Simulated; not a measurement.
# Sr4Sb4Zn2, PBE: a self-consistent calculation at fixed positions

Program: an electronic-structure code (development build), plane waves with its own PAW datasets. The cell is a known structure type with other elements put in, at an estimated volume. It was generated, and needn't be a real material.

## Input

Lengths are in Å, energies in eV and positions fractional. Keys for the starting density, mixing and convergence are left out.

```yaml
crystal:
  lattice:
    - [0.0, 0.0, 6.686413]
    - [6.789019, -3.454748, 3.343207]
    - [6.789019, 3.454748, -3.343207]
  atoms:
    - { symbol: Sr, position: [0.29777, 0.06494, 0.66048] }
    - { symbol: Sr, position: [0.70223, 0.93506, 0.33952] }
    - { symbol: Sr, position: [0.20223, 0.66048, 0.06494] }
    - { symbol: Sr, position: [0.79777, 0.33952, 0.93506] }
    - { symbol: Sb, position: [0.29336, 0.81765, 0.40437] }
    - { symbol: Sb, position: [0.70664, 0.18235, 0.59563] }
    - { symbol: Sb, position: [0.20664, 0.40437, 0.81765] }
    - { symbol: Sb, position: [0.79336, 0.59563, 0.18235] }
    - { symbol: Zn, position: [0.25, 0.5, 0.5] }
    - { symbol: Zn, position: [0.75, 0.5, 0.5] }
kpoints:
  mp_grid: { grid: [4, 3, 3], shift: [0.0, 0.0, 0.0] }
magnetization:
  spin_polarized: false
scf:
  occupations: { method: cold, width: 0.0213 }
  lower_state_search: "off"
hamiltonian:
  pseudopotentials: { kind: paw }
  xc: pbe
basis:
  ecutwfc: 420
```

## Result

- Free energy: -46761.1097 eV per cell, -4676.1110 eV per atom (its zero depends on the PAW datasets)
- Energy extrapolated to zero smearing: -46761.1097 eV per cell
- Valence electrons: 124
- k-points at the start of the run: 14
- Spin: not polarised

Electrons near each atom are the smooth valence density's integral over a sphere (radii in Å: Sr 1.40, Sb 1.40, Zn 1.40). The spheres may overlap, only waves up to 11 Å⁻¹ are summed, and the values aren't ionic charges.

| Atom | Electrons |
|---|---|
| Sr 1 | 8.02 |
| Sr 2 | 8.02 |
| Sr 3 | 8.02 |
| Sr 4 | 8.02 |
| Sb 5 | 13.27 |
| Sb 6 | 13.27 |
| Sb 7 | 13.27 |
| Sb 8 | 13.27 |
| Zn 9 | 11.39 |
| Zn 10 | 11.39 |

Long-wave Fourier components of the smooth valence density, as its integral over the cell times exp(-iG·r), in electrons:

| h k l | d, Å | Re | Im |
|---|---|---|---|
| 0 1 1 | 6.789 | 26.4 | 0.00 |
| 0 0 1 | 6.158 | -26.4 | 0.00 |
| 0 1 0 | 6.158 | -26.4 | 0.00 |
| 1 0 -2 | 3.922 | -18.5 | 0.00 |
| 1 2 0 | 3.922 | 18.5 | 0.00 |
| 1 1 1 | 3.922 | -18.5 | 0.00 |
| 1 -1 -1 | 3.922 | 18.5 | 0.00 |
| 0 1 2 | 3.786 | -18.8 | 0.00 |
| 0 2 1 | 3.786 | -18.8 | 0.00 |
| 0 1 -1 | 3.455 | -33.7 | 0.00 |
| 0 2 2 | 3.394 | -39.0 | 0.00 |
| 2 1 -1 | 3.343 | 42.0 | 0.00 |
| 0 0 2 | 3.079 | 13.9 | 0.00 |
| 0 2 0 | 3.079 | 13.9 | 0.00 |

This state isn't known to be the ground state.
